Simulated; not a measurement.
# Ba4Cu2W2O12, PBE +U: a self-consistent calculation at fixed positions

Program: an electronic-structure code (development build), plane waves with its own PAW datasets. The cell is a known structure type with other elements put in, at an estimated volume. It was generated, and needn't be a real material.

## Input

Lengths are in Å, energies in eV and positions fractional. Keys for the starting density, mixing and convergence are left out.

```yaml
crystal:
  lattice:
    - [4.07075071, 4.07075071, 8.14150142]
    - [8.14150142, 4.07075071, 4.07075071]
    - [4.07075071, 8.14150142, 4.07075071]
  atoms:
    - { symbol: Ba, position: [0.125, 0.125, 0.125] }
    - { symbol: Ba, position: [0.625, 0.625, 0.625] }
    - { symbol: Ba, position: [0.375, 0.375, 0.375] }
    - { symbol: Ba, position: [0.875, 0.875, 0.875] }
    - { symbol: Cu, position: [0.0, 0.0, 0.0], spin: 1.0 }
    - { symbol: Cu, position: [0.5, 0.5, 0.5], spin: -1.0 }
    - { symbol: W, position: [0.25, 0.25, 0.25], spin: 1.0 }
    - { symbol: W, position: [0.75, 0.75, 0.75], spin: -1.0 }
    - { symbol: O, position: [0.368985, 0.893045, 0.368985] }
    - { symbol: O, position: [0.868985, 0.393045, 0.868985] }
    - { symbol: O, position: [0.368985, 0.368985, 0.893045] }
    - { symbol: O, position: [0.868985, 0.868985, 0.393045] }
    - { symbol: O, position: [0.131015, 0.606955, 0.131015] }
    - { symbol: O, position: [0.631015, 0.106955, 0.631015] }
    - { symbol: O, position: [0.131015, 0.131015, 0.606955] }
    - { symbol: O, position: [0.631015, 0.631015, 0.106955] }
    - { symbol: O, position: [0.393045, 0.868985, 0.868985] }
    - { symbol: O, position: [0.893045, 0.368985, 0.368985] }
    - { symbol: O, position: [0.106955, 0.631015, 0.631015] }
    - { symbol: O, position: [0.606955, 0.131015, 0.131015] }
kpoints:
  mp_grid: { grid: [4, 4, 4], shift: [0.5, 0.5, 0.5] }
magnetization:
  spin_polarized: true
scf:
  occupations: { method: gaussian, width: 0.0182 }
hamiltonian:
  pseudopotentials: { kind: paw }
  xc: pbe
  hubbard:
    projectors: all-electron-ortho-atomic
    sites: [{ species: Cu, l: d, u_eff: 6.52 }]
basis:
  ecutwfc: 420
```

## Result

- Free energy: -64640.0156 eV per cell, -3232.0008 eV per atom (its zero depends on the PAW datasets)
- Energy extrapolated to zero smearing: -64640.0156 eV per cell
- Valence electrons: 178
- k-points at the start of the run: 32 (the crystal's symmetry wasn't imposed)
- Spin: collinear
- Total spin moment of the cell: about 0.0 μB

Electrons near each atom are the smooth valence density's integral over a sphere (radii in Å: Ba 1.40, Cu 1.40, W 1.40, O 0.95). The spheres may overlap, only waves up to 11 Å⁻¹ are summed, and the values aren't ionic charges. The spin moments are the program's own, from other spheres that don't overlap.

| Atom | Electrons | Spin moment, μB |
|---|---|---|
| Ba 1 | 7.42 | 0.00 |
| Ba 2 | 7.42 | 0.00 |
| Ba 3 | 7.42 | 0.00 |
| Ba 4 | 7.42 | 0.00 |
| Cu 5 | 18.46 | 0.73 |
| Cu 6 | 18.46 | -0.73 |
| W 7 | 13.35 | 0.00 |
| W 8 | 13.35 | 0.00 |
| O 9 | 5.72 | -0.01 |
| O 10 | 5.72 | 0.01 |
| O 11 | 5.72 | -0.06 |
| O 12 | 5.72 | 0.00 |
| O 13 | 5.72 | 0.01 |
| O 14 | 5.72 | -0.01 |
| O 15 | 5.72 | 0.00 |
| O 16 | 5.72 | -0.06 |
| O 17 | 5.72 | 0.06 |
| O 18 | 5.72 | 0.00 |
| O 19 | 5.72 | 0.00 |
| O 20 | 5.72 | 0.06 |

Long-wave Fourier components of the smooth valence density, as its integral over the cell times exp(-iG·r), in electrons:

| h k l | d, Å | Re | Im |
|---|---|---|---|
| 0 0 1 | 4.910 | -0.05 | 0.00 |
| 1 0 0 | 4.910 | 0.05 | 0.00 |
| 1 0 1 | 4.700 | 8.02 | 0.00 |
| 0 1 1 | 4.700 | 8.02 | 0.00 |
| 1 1 0 | 4.700 | 8.02 | 0.00 |
| 2 2 2 | 4.700 | 8.02 | 0.00 |
| 1 1 2 | 4.071 | 50.4 | 0.00 |
| 1 2 1 | 4.071 | 50.3 | 0.00 |
| 2 1 1 | 4.071 | 50.4 | 0.00 |
| 1 2 2 | 3.736 | -0.05 | 0.00 |
| 2 2 1 | 3.736 | 0.05 | 0.00 |
| 2 2 3 | 3.134 | -0.07 | 0.00 |
| 3 2 2 | 3.134 | 0.07 | 0.00 |
| 1 -1 0 | 2.878 | 37.3 | 0.00 |

This state isn't known to be the ground state.
